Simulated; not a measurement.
# O8Re2Bi2, a composed functional +U: a self-consistent calculation at fixed positions

Program: an electronic-structure code (development build), plane waves with its own PAW datasets. The cell matches entry 1522924 of the Crystallography Open Database, at 1.047 times its volume per atom.

## Input

Lengths are in Å, energies in eV and positions fractional. Keys for the starting density, mixing and convergence are left out.

```yaml
crystal:
  lattice:
    - [1.94931561, 7.57282964, 0.0]
    - [1.94931561, -7.57282964, 0.0]
    - [0.0, 0.0, -5.61995967]
  atoms:
    - { symbol: O, position: [0.188, 0.812, 0.515] }
    - { symbol: O, position: [0.812, 0.188, 0.015] }
    - { symbol: O, position: [0.812, 0.188, 0.485] }
    - { symbol: O, position: [0.188, 0.812, 0.985] }
    - { symbol: Re, position: [0.0839, 0.9161, 0.75] }
    - { symbol: Re, position: [0.9161, 0.0839, 0.25] }
    - { symbol: Bi, position: [0.312, 0.688, 0.75] }
    - { symbol: Bi, position: [0.688, 0.312, 0.25] }
    - { symbol: O, position: [0.591, 0.409, 0.75] }
    - { symbol: O, position: [0.409, 0.591, 0.25] }
    - { symbol: O, position: [0.0, 0.0, 0.0] }
    - { symbol: O, position: [0.0, 0.0, 0.5] }
kpoints:
  mp_grid: { grid: [5, 5, 3], shift: [0.0, 0.0, 0.5] }
magnetization:
  spin_polarized: true
scf:
  occupations: { method: methfessel_paxton, width: 0.2235 }
hamiltonian:
  pseudopotentials: { kind: paw }
  xc: { exchange: { rpbe: 0.75, pbe: 0.25 }, correlation: lyp }
  hubbard:
    projectors: all-electron-ortho-atomic
    sites: [{ species: Re, l: d, u_eff: 1.71 }]
basis:
  ecutwfc: 420
```

## Result

- Free energy: -51064.3129 eV per cell, -4255.3594 eV per atom (its zero depends on the PAW datasets)
- Energy extrapolated to zero smearing: -51064.3102 eV per cell
- Valence electrons: 108
- k-points at the start of the run: 38 (the crystal's symmetry wasn't imposed)
- Spin: collinear
- Total spin moment of the cell: about 0.0 μB

Electrons near each atom are the smooth valence density's integral over a sphere (radii in Å: O 0.95, Re 1.40, Bi 1.40). The spheres may overlap, only waves up to 11 Å⁻¹ are summed, and the values aren't ionic charges. The spin moments are the program's own, from other spheres that don't overlap.

| Atom | Electrons | Spin moment, μB |
|---|---|---|
| O 1 | 5.71 | -0.01 |
| O 2 | 5.71 | 0.01 |
| O 3 | 5.71 | 0.01 |
| O 4 | 5.71 | -0.01 |
| Re 5 | 14.31 | -0.45 |
| Re 6 | 14.31 | 0.45 |
| Bi 7 | 12.58 | 0.00 |
| Bi 8 | 12.58 | 0.00 |
| O 9 | 5.75 | 0.01 |
| O 10 | 5.75 | -0.01 |
| O 11 | 5.79 | 0.00 |
| O 12 | 5.79 | 0.00 |

Long-wave Fourier components of the smooth valence density, as its integral over the cell times exp(-iG·r), in electrons:

| h k l | d, Å | Re | Im |
|---|---|---|---|
| 1 -1 0 | 7.573 | -5.68 | 0.00 |
| 1 -1 1 | 4.513 | 15.1 | 0.00 |
| 1 -1 -1 | 4.513 | -15.1 | 0.00 |
| 2 -2 0 | 3.786 | -6.15 | 0.00 |
| 0 1 0 | 3.776 | 18.8 | 0.00 |
| 1 0 0 | 3.776 | 18.8 | 0.00 |
| 2 -2 1 | 3.140 | 36.1 | 0.00 |
| 2 -2 -1 | 3.140 | -36.1 | 0.00 |
| 0 1 1 | 3.134 | -20.2 | 0.00 |
| 0 1 -1 | 3.134 | 20.2 | 0.00 |
| 1 0 1 | 3.134 | 20.2 | 0.00 |
| 1 0 -1 | 3.134 | -20.2 | 0.00 |
| 1 -2 0 | 3.086 | 8.15 | 0.00 |
| 2 -1 0 | 3.086 | 8.15 | 0.00 |

This state isn't known to be the ground state.
